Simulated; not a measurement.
# Ti2O2, r2SCAN: a self-consistent calculation at fixed positions

Program: an electronic-structure code (development build), plane waves with its own PAW datasets. The cell is a known structure type with other elements put in, at an estimated volume. It was generated, and needn't be a real material.

## Input

Lengths are in Å, energies in eV and positions fractional. Keys for the starting density, mixing and convergence are left out.

```yaml
crystal:
  lattice:
    - [4.51394595, 2.25697297, 2.25697297]
    - [2.25697297, 4.51394595, 2.25697297]
    - [2.25697297, 2.25697297, 4.51394595]
  atoms:
    - { symbol: Ti, position: [0.0, 0.0, 0.0], spin: 2.0 }
    - { symbol: Ti, position: [0.5, 0.5, 0.5], spin: -2.0 }
    - { symbol: O, position: [0.25, 0.25, 0.25] }
    - { symbol: O, position: [0.75, 0.75, 0.75] }
kpoints:
  mp_grid: { grid: [7, 7, 7], shift: [0.5, 0.5, 0.5] }
magnetization:
  spin_polarized: true
scf:
  occupations: { method: fermi_dirac }
hamiltonian:
  pseudopotentials: { kind: paw }
  xc: r2scan
basis:
  ecutwfc: 500
```

## Result

- Free energy: -6150.3575 eV per cell, -1537.5894 eV per atom (its zero depends on the PAW datasets)
- Energy extrapolated to zero smearing: -6150.3176 eV per cell
- Valence electrons: 36
- k-points at the start of the run: 44
- Spin: collinear
- Total spin moment of the cell: about 0.0 μB

Electrons near each atom are the smooth valence density's integral over a sphere (radii in Å: Ti 1.40, O 0.95). The spheres may overlap, only waves up to 11 Å⁻¹ are summed, and the values aren't ionic charges. The spin moments are the program's own, from other spheres that don't overlap.

| Atom | Electrons | Spin moment, μB |
|---|---|---|
| Ti 1 | 10.93 | 1.15 |
| Ti 2 | 10.93 | -1.15 |
| O 3 | 5.72 | 0.00 |
| O 4 | 5.72 | 0.00 |

Long-wave Fourier components of the smooth valence density, as its integral over the cell times exp(-iG·r), in electrons:

| h k l | d, Å | Re | Im |
|---|---|---|---|
| 0 1 1 | 2.606 | 4.95 | 0.00 |
| 1 0 1 | 2.606 | 4.95 | 0.00 |
| 1 1 0 | 2.606 | 4.95 | 0.00 |
| 2 2 2 | 2.606 | 4.95 | 0.00 |
| 1 1 2 | 2.257 | 18.3 | 0.00 |
| 1 2 1 | 2.257 | 18.3 | 0.00 |
| 2 1 1 | 2.257 | 18.3 | 0.00 |
| 0 1 -1 | 1.596 | 11.0 | 0.00 |
| 1 0 -1 | 1.596 | 11.0 | 0.00 |
| 1 -1 0 | 1.596 | 11.0 | 0.00 |
| 2 3 3 | 1.596 | 10.9 | 0.00 |
| 3 2 3 | 1.596 | 10.9 | 0.00 |
| 3 3 2 | 1.596 | 10.9 | 0.00 |
| 0 0 2 | 1.361 | 2.01 | 0.00 |

This state isn't known to be the ground state.
